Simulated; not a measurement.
# InLu2CoN, a composed functional: a self-consistent calculation at fixed positions

Program: an electronic-structure code (development build), plane waves with its own PAW datasets. The cell is a crystal's, with a point defect. It was generated, and needn't be a real material.

## Input

Lengths are in Å, energies in eV and positions fractional. Keys for the starting density, mixing and convergence are left out.

```yaml
crystal:
  lattice:
    - [4.481681, 0.019747, 0.028477]
    - [0.019747, 4.553486, -0.059124]
    - [0.028477, -0.059124, 4.652544]
  atoms:
    - { symbol: In, position: [0.984556, 0.008151, 0.002027] }
    - { symbol: Lu, position: [0.515819, 0.492554, 0.016026] }
    - { symbol: Lu, position: [0.990045, 0.501669, 0.492394] }
    - { symbol: Co, position: [0.504312, 0.987812, 0.480218] }
    - { symbol: "N", position: [0.508321, 0.495735, 0.49] }
kpoints:
  mp_grid: { grid: [2, 2, 2], shift: [0, 0, 0] }
magnetization:
  spin_polarized: false
scf:
  occupations: { method: methfessel_paxton, width: 0.2357 }
hamiltonian:
  pseudopotentials: { kind: paw }
  xc: { preset: r2scan0, exx: 0.269 }
basis:
  ecutwfc: 500
```

## Result

The hybrid ran on the mesh above. Its free energy and density were then corrected to a 4×4×4 mesh, by adding the change that an r2SCAN run showed between the two meshes.

- Free energy: -40604.2938 eV per cell, -8120.8588 eV per atom (its zero depends on the PAW datasets)
- Valence electrons: 85
- k-points at the start of the run: 8
- Spin: not polarised

Electrons near each atom are the smooth valence density's integral over a sphere (radii in Å: In 1.40, Lu 1.40, Co 1.39, N 1.02). The spheres may overlap, only waves up to 11 Å⁻¹ are summed, and the values aren't ionic charges.

| Atom | Electrons |
|---|---|
| In 1 | 11.58 |
| Lu 2 | 22.93 |
| Lu 3 | 22.99 |
| Co 4 | 16.29 |
| N 5 | 4.98 |

Long-wave Fourier components of the smooth valence density, as its integral over the cell times exp(-iG·r), in electrons:

| h k l | d, Å | Re | Im |
|---|---|---|---|
| 0 0 1 | 4.651 | -9.00 | -5.36 |
| 0 1 0 | 4.552 | -20.8 | -0.24 |
| 1 0 0 | 4.481 | -8.98 | 4.94 |
| 0 1 -1 | 3.296 | -1.10 | -3.55 |
| 1 0 1 | 3.248 | -10.5 | 3.60 |
| 0 1 1 | 3.212 | -1.12 | -1.17 |
| 1 1 0 | 3.208 | -1.38 | -2.27 |
| 1 0 -1 | 3.207 | -11.1 | -1.80 |
| 1 -1 0 | 3.179 | -1.60 | -1.64 |
| 1 -1 1 | 2.658 | 46.5 | -0.76 |
| 1 1 -1 | 2.652 | 47.0 | 0.60 |
| 1 1 1 | 2.630 | 46.4 | 1.30 |
| 1 -1 -1 | 2.592 | 45.9 | -1.47 |
| 0 0 2 | 2.326 | 47.3 | 1.35 |

This state isn't known to be the ground state.
